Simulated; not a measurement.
# F8Fe2Dy2, r2SCAN: a self-consistent calculation at fixed positions

Program: an electronic-structure code (development build), plane waves with its own PAW datasets. The cell is a known structure type with other elements put in, at an estimated volume. It was generated, and needn't be a real material.

## Input

Lengths are in Å, energies in eV and positions fractional. Keys for the starting density, mixing and convergence are left out.

```yaml
crystal:
  lattice:
    - [-5.538039, 0.0, 0.0]
    - [0.0, 0.0, 4.024903]
    - [0.0, 7.059244, 2.012452]
  atoms:
    - { symbol: F, position: [0.9926, 0.0799, 0.8402] }
    - { symbol: F, position: [0.4926, 0.9201, 0.1598] }
    - { symbol: F, position: [0.2764, 0.669, 0.662] }
    - { symbol: F, position: [0.7764, 0.331, 0.338] }
    - { symbol: Fe, position: [0.99884, 0.58647, 0.82706] }
    - { symbol: Fe, position: [0.49884, 0.41353, 0.17294] }
    - { symbol: Dy, position: [0.54, 0.15076, 0.69848] }
    - { symbol: Dy, position: [0.04, 0.84924, 0.30152] }
    - { symbol: F, position: [0.801, 0.6989, 0.6022] }
    - { symbol: F, position: [0.301, 0.3011, 0.3978] }
    - { symbol: F, position: [0.1645, 0.4689, 0.0622] }
    - { symbol: F, position: [0.6645, 0.5311, 0.9378] }
kpoints:
  mp_grid: { grid: [3, 5, 3], shift: [0.0, 0.0, 0.0] }
magnetization:
  spin_polarized: false
scf:
  occupations: { method: methfessel_paxton, width: 0.0754 }
  lower_state_search: standard
hamiltonian:
  pseudopotentials: { kind: paw }
  xc: r2scan
basis:
  ecutwfc: 500
```

## Result

- Free energy: -36687.1501 eV per cell, -3057.2625 eV per atom (its zero depends on the PAW datasets)
- Energy extrapolated to zero smearing: -36687.1272 eV per cell
- Valence electrons: 128
- k-points at the start of the run: 16
- Spin: not polarised

Electrons near each atom are the smooth valence density's integral over a sphere (radii in Å: F 0.96, Fe 1.40, Dy 1.40). The spheres may overlap, only waves up to 11 Å⁻¹ are summed, and the values aren't ionic charges.

| Atom | Electrons |
|---|---|
| F 1 | 6.75 |
| F 2 | 6.75 |
| F 3 | 6.76 |
| F 4 | 6.76 |
| Fe 5 | 16.31 |
| Fe 6 | 16.31 |
| Dy 7 | 17.73 |
| Dy 8 | 17.73 |
| F 9 | 6.77 |
| F 10 | 6.77 |
| F 11 | 6.79 |
| F 12 | 6.79 |

Long-wave Fourier components of the smooth valence density, as its integral over the cell times exp(-iG·r), in electrons:

| h k l | d, Å | Re | Im |
|---|---|---|---|
| 0 0 1 | 7.059 | 4.24 | 0.00 |
| 1 0 1 | 4.357 | -8.70 | 3.92 |
| 1 0 -1 | 4.357 | 8.70 | -3.92 |
| 0 1 0 | 3.871 | -15.8 | 0.00 |
| 0 1 1 | 3.871 | -15.8 | 0.00 |
| 0 0 2 | 3.530 | -35.1 | 0.00 |
| 1 1 0 | 3.173 | 3.18 | 28.1 |
| 1 1 1 | 3.173 | -3.18 | -28.1 |
| 1 -1 0 | 3.173 | -3.18 | -28.1 |
| 1 -1 -1 | 3.173 | 3.18 | 28.1 |
| 0 1 2 | 3.059 | -11.6 | 0.00 |
| 0 1 -1 | 3.059 | -11.6 | 0.00 |
| 1 0 2 | 2.977 | -3.16 | 37.9 |
| 1 0 -2 | 2.977 | 3.16 | -37.9 |

This state isn't known to be the ground state.
